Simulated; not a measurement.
# HgTiO3, a composed functional: a self-consistent calculation at fixed positions

Program: an electronic-structure code (development build), plane waves with its own PAW datasets. The cell is a known structure type with other elements put in, at an estimated volume. It was generated, and needn't be a real material.

## Input

Lengths are in Å, energies in eV and positions fractional. Keys for the starting density, mixing and convergence are left out.

```yaml
crystal:
  lattice:
    - [3.79694567, 0.0, 0.0]
    - [0.0, 3.79694567, 0.0]
    - [0.0, 0.0, 3.92666679]
  atoms:
    - { symbol: Hg, position: [0.0, 0.0, 0.0], spin: 0.0 }
    - { symbol: Ti, position: [0.5, 0.5, 0.5284], spin: 1.0 }
    - { symbol: O, position: [0.5, 0.5, 0.084], spin: 0.0 }
    - { symbol: O, position: [0.5, 0.0, 0.582], spin: 0.0 }
    - { symbol: O, position: [0.0, 0.5, 0.582], spin: 0.0 }
kpoints:
  mp_grid: { grid: [3, 3, 3], shift: [0, 0, 0] }
magnetization:
  spin_polarized: true
scf:
  occupations: { method: fermi_dirac, width: 0.0659 }
hamiltonian:
  pseudopotentials: { kind: paw }
  xc:
    exchange: hjs_pbesol
    correlation: pbesol
    exx: { coeff: 0.176, omega: 0.235 }
basis:
  ecutwfc: 420
```

## Result

The hybrid ran on the mesh above. Its free energy and density were then corrected to a 5×5×5 mesh, by adding the change that a PBEsol run showed between the two meshes.

- Free energy: -17862.9749 eV per cell, -3572.5950 eV per atom (its zero depends on the PAW datasets)
- Valence electrons: 50
- k-points at the start of the run: 6
- Spin: collinear
- Total spin moment of the cell: about -0.1 μB

Electrons near each atom are the smooth valence density's integral over a sphere (radii in Å: Hg 1.40, Ti 1.40, O 0.95). The spheres may overlap, only waves up to 11 Å⁻¹ are summed, and the values aren't ionic charges. The spin moments are the program's own, from other spheres that don't overlap.

| Atom | Electrons | Spin moment, μB |
|---|---|---|
| Hg 1 | 18.25 | 0.00 |
| Ti 2 | 12.55 | 0.01 |
| O 3 | 5.74 | 0.00 |
| O 4 | 5.74 | -0.04 |
| O 5 | 5.74 | -0.04 |

Long-wave Fourier components of the smooth valence density, as the integral over the cell of the density times exp(-iG·r), in electrons:

| h k l | d, Å | Re | Im |
|---|---|---|---|
| 0 0 1 | 3.927 | 1.96 | 3.97 |
| 0 1 0 | 3.797 | 1.17 | 0.00 |
| 1 0 0 | 3.797 | 1.17 | 0.00 |
| 0 1 1 | 2.730 | 14.3 | 0.99 |
| 0 1 -1 | 2.730 | 14.3 | -0.99 |
| 1 0 1 | 2.730 | 14.3 | 0.99 |
| 1 0 -1 | 2.730 | 14.3 | -0.99 |
| 1 1 0 | 2.685 | 13.6 | 0.00 |
| 1 -1 0 | 2.685 | 13.6 | 0.00 |
| 1 1 1 | 2.216 | 12.8 | -4.20 |
| 1 1 -1 | 2.216 | 12.8 | 4.20 |
| 1 -1 1 | 2.216 | 12.8 | -4.20 |
| 1 -1 -1 | 2.216 | 12.8 | 4.20 |
| 0 0 2 | 1.963 | 16.4 | -9.27 |

This state isn't known to be the ground state. The atoms' spin moments are those before the correction to the finer mesh. A hybrid can settle in a wrong state on a partly filled d or f shell, so these values are doubtful.
